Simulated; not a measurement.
# Cs2TeBr6, PBE: a self-consistent calculation at fixed positions

Program: an electronic-structure code (development build), plane waves with its own PAW datasets. The cell is strained, with displaced atoms. It was generated, and needn't be a real material.

## Input

Lengths are in Å, energies in eV and positions fractional. Keys for the starting density, mixing and convergence are left out.

```yaml
crystal:
  lattice:
    - [-0.042008, 5.481652, 5.495012]
    - [5.453661, -0.034516, 5.487521]
    - [5.452942, 5.473442, -0.033798]
  atoms:
    - { symbol: Cs, position: [0.255182, 0.246564, 0.248602] }
    - { symbol: Cs, position: [0.757828, 0.743732, 0.728914] }
    - { symbol: Te, position: [0.999461, 0.990642, 0.996795] }
    - { symbol: Br, position: [0.766532, 0.23575, 0.225806] }
    - { symbol: Br, position: [0.238021, 0.752715, 0.247394] }
    - { symbol: Br, position: [0.258464, 0.754513, 0.744259] }
    - { symbol: Br, position: [0.763986, 0.227026, 0.759729] }
    - { symbol: Br, position: [0.231704, 0.257482, 0.751853] }
    - { symbol: Br, position: [0.754245, 0.764352, 0.230677] }
kpoints:
  mp_grid: { grid: [3, 3, 3], shift: [0.0, 0.5, 0.5] }
magnetization:
  spin_polarized: false
scf:
  occupations: { method: gaussian, width: 0.0655 }
  lower_state_search: "off"
hamiltonian:
  pseudopotentials: { kind: paw }
  xc: pbe
basis:
  ecutwfc: 420
```

## Result

- Free energy: -35030.2172 eV per cell, -3892.2464 eV per atom (its zero depends on the PAW datasets)
- Energy extrapolated to zero smearing: -35030.2172 eV per cell
- Valence electrons: 76
- k-points at the start of the run: 14
- Spin: not polarised

Electrons near each atom are the smooth valence density's integral over a sphere (radii in Å: Cs 1.40, Te 1.40, Br 1.40). The spheres may overlap, only waves up to 11 Å⁻¹ are summed, and the values aren't ionic charges.

| Atom | Electrons |
|---|---|
| Cs 1 | 6.68 |
| Cs 2 | 6.68 |
| Te 3 | 13.94 |
| Br 4 | 6.09 |
| Br 5 | 6.07 |
| Br 6 | 6.07 |
| Br 7 | 6.09 |
| Br 8 | 6.06 |
| Br 9 | 6.09 |

Long-wave Fourier components of the smooth valence density, as the integral over the cell of the density times exp(-iG·r), in electrons:

| h k l | d, Å | Re | Im |
|---|---|---|---|
| 1 0 0 | 6.364 | 15.9 | -0.05 |
| 0 1 0 | 6.353 | 15.4 | 0.85 |
| 0 0 1 | 6.351 | 14.7 | 0.36 |
| 1 1 1 | 6.300 | 16.2 | 1.18 |
| 1 1 0 | 5.508 | 11.5 | 1.31 |
| 1 0 1 | 5.495 | 11.5 | 1.49 |
| 0 1 1 | 5.474 | 11.7 | -1.27 |
| 0 1 -1 | 3.899 | 11.8 | -0.14 |
| 1 0 -1 | 3.897 | 11.8 | 0.47 |
| 1 -1 0 | 3.893 | 11.8 | 1.16 |
| 2 1 1 | 3.881 | 11.7 | 0.00 |
| 1 2 1 | 3.868 | 11.5 | 2.87 |
| 1 1 2 | 3.863 | 11.6 | 1.74 |
| 1 1 -1 | 3.328 | 9.75 | 0.47 |

This state isn't known to be the ground state.
